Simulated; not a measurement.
# Ge2Ti2Gd2, PBE: a self-consistent calculation at fixed positions

Program: an electronic-structure code (development build), plane waves with its own PAW datasets. The cell is disordered. It was generated, and needn't be a real material.

## Input

Lengths are in Å, energies in eV and positions fractional. Keys for the starting density, mixing and convergence are left out.

```yaml
crystal:
  lattice:
    - [5.410008, 0.005612, -0.503367]
    - [-0.353827, 4.602476, -0.073262]
    - [0.421682, 0.426203, 5.293138]
  atoms:
    - { symbol: Ge, position: [0.171988, 0.440009, 0.578432] }
    - { symbol: Ge, position: [0.852534, 0.265185, 0.834312] }
    - { symbol: Ti, position: [0.170737, 0.955849, 0.39568] }
    - { symbol: Ti, position: [0.09819, 0.80797, 0.910782] }
    - { symbol: Gd, position: [0.594161, 0.753675, 0.716191] }
    - { symbol: Gd, position: [0.66532, 0.289983, 0.306944] }
kpoints:
  mp_grid: { grid: [4, 4, 4], shift: [0.0, 0.5, 0.5] }
magnetization:
  spin_polarized: false
scf:
  occupations: { method: fermi_dirac }
  lower_state_search: "off"
hamiltonian:
  pseudopotentials: { kind: paw }
  xc: pbe
basis:
  ecutwfc: 420
```

## Result

- Free energy: -32238.9173 eV per cell, -5373.1529 eV per atom (its zero depends on the PAW datasets)
- Energy extrapolated to zero smearing: -32238.1312 eV per cell
- Valence electrons: 88
- k-points at the start of the run: 32
- Spin: not polarised

Electrons near each atom are the smooth valence density's integral over a sphere (radii in Å: Ge 1.40, Ti 1.40, Gd 1.40). The spheres may overlap, only waves up to 11 Å⁻¹ are summed, and the values aren't ionic charges.

| Atom | Electrons |
|---|---|
| Ge 1 | 13.36 |
| Ge 2 | 13.36 |
| Ti 3 | 10.95 |
| Ti 4 | 10.94 |
| Gd 5 | 16.12 |
| Gd 6 | 15.95 |

Long-wave Fourier components of the smooth valence density, as its integral over the cell times exp(-iG·r), in electrons:

| h k l | d, Å | Re | Im |
|---|---|---|---|
| 1 0 0 | 5.418 | 6.33 | 5.39 |
| 0 0 1 | 5.318 | -12.3 | 16.2 |
| 0 1 0 | 4.596 | -2.64 | -4.07 |
| 1 0 -1 | 3.812 | 7.57 | 4.48 |
| 1 0 1 | 3.779 | 4.23 | 14.6 |
| 1 -1 0 | 3.639 | -12.8 | 1.68 |
| 0 1 1 | 3.580 | -9.05 | -1.39 |
| 1 1 0 | 3.385 | 16.4 | -7.75 |
| 0 1 -1 | 3.383 | 19.0 | 9.76 |
| 1 -1 -1 | 3.078 | 20.8 | -8.63 |
| 1 -1 1 | 2.934 | -29.1 | -2.60 |
| 1 1 1 | 2.904 | 16.9 | -12.7 |
| 1 1 -1 | 2.810 | 0.63 | 11.1 |
| 2 0 0 | 2.709 | -10.2 | -27.8 |

This state isn't known to be the ground state.
